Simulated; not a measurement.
# Ba4Zn2Sb4, a composed functional: a self-consistent calculation at fixed positions

Program: an electronic-structure code (development build), plane waves with its own PAW datasets. The cell is a crystal's, with a point defect. It was generated, and needn't be a real material.

## Input

Lengths are in Å, energies in eV and positions fractional. Keys for the starting density, mixing and convergence are left out.

```yaml
crystal:
  lattice:
    - [-0.003517, -0.001466, 6.832447]
    - [6.944599, -3.527692, 3.41341]
    - [6.950576, 3.532527, -3.420552]
  atoms:
    - { symbol: Ba, position: [0.30339, 0.087364, 0.654486] }
    - { symbol: Zn, position: [0.697284, 0.956305, 0.325294] }
    - { symbol: Ba, position: [0.132339, 0.697409, 0.009507] }
    - { symbol: Ba, position: [0.850133, 0.308771, 0.996826] }
    - { symbol: Sb, position: [0.318498, 0.806003, 0.415768] }
    - { symbol: Sb, position: [0.718647, 0.182306, 0.620319] }
    - { symbol: Sb, position: [0.190239, 0.421892, 0.823511] }
    - { symbol: Sb, position: [0.782588, 0.592523, 0.157417] }
    - { symbol: Zn, position: [0.282266, 0.465882, 0.504576] }
    - { symbol: Ba, position: [0.75601, 0.513733, 0.482263] }
kpoints:
  mp_grid: { grid: [4, 3, 3], shift: [0.5, 0.5, 0.5] }
magnetization:
  spin_polarized: false
scf:
  occupations: { method: fermi_dirac }
  lower_state_search: "off"
hamiltonian:
  pseudopotentials: { kind: paw }
  xc: { exchange: { slater: 0.33, rpbe: 0.67 }, correlation: lyp }
basis:
  ecutwfc: 420
```

## Result

- Free energy: -55744.0560 eV per cell, -5574.4056 eV per atom (its zero depends on the PAW datasets)
- Energy extrapolated to zero smearing: -55743.9951 eV per cell
- Valence electrons: 124
- k-points at the start of the run: 18
- Spin: not polarised

Electrons near each atom are the smooth valence density's integral over a sphere (radii in Å: Ba 1.40, Zn 1.40, Sb 1.40). The spheres may overlap, only waves up to 11 Å⁻¹ are summed, and the values aren't ionic charges.

| Atom | Electrons |
|---|---|
| Ba 1 | 7.42 |
| Zn 2 | 10.80 |
| Ba 3 | 7.41 |
| Ba 4 | 7.41 |
| Sb 5 | 13.26 |
| Sb 6 | 13.40 |
| Sb 7 | 13.27 |
| Sb 8 | 13.37 |
| Zn 9 | 11.34 |
| Ba 10 | 7.88 |

Long-wave Fourier components of the smooth valence density, as its integral over the cell times exp(-iG·r), in electrons:

| h k l | d, Å | Re | Im |
|---|---|---|---|
| 0 1 1 | 6.948 | 18.6 | -1.09 |
| 0 0 1 | 6.295 | -20.5 | -1.20 |
| 0 1 0 | 6.292 | -19.1 | -1.16 |
| 1 0 -1 | 6.134 | 1.98 | 1.59 |
| 1 1 0 | 6.129 | -4.72 | 5.52 |
| 1 1 -1 | 4.910 | 2.48 | -6.68 |
| 1 0 0 | 4.908 | 0.24 | 2.16 |
| 1 0 -2 | 4.012 | -21.6 | -8.10 |
| 1 -1 -1 | 4.009 | 13.6 | -6.80 |
| 1 1 1 | 4.008 | -22.3 | -2.37 |
| 1 2 0 | 4.008 | 21.5 | 0.10 |
| 0 1 2 | 3.874 | -26.2 | 5.41 |
| 0 2 1 | 3.871 | -8.42 | -8.64 |
| 1 -1 -2 | 3.836 | 13.4 | 0.04 |

This state isn't known to be the ground state.
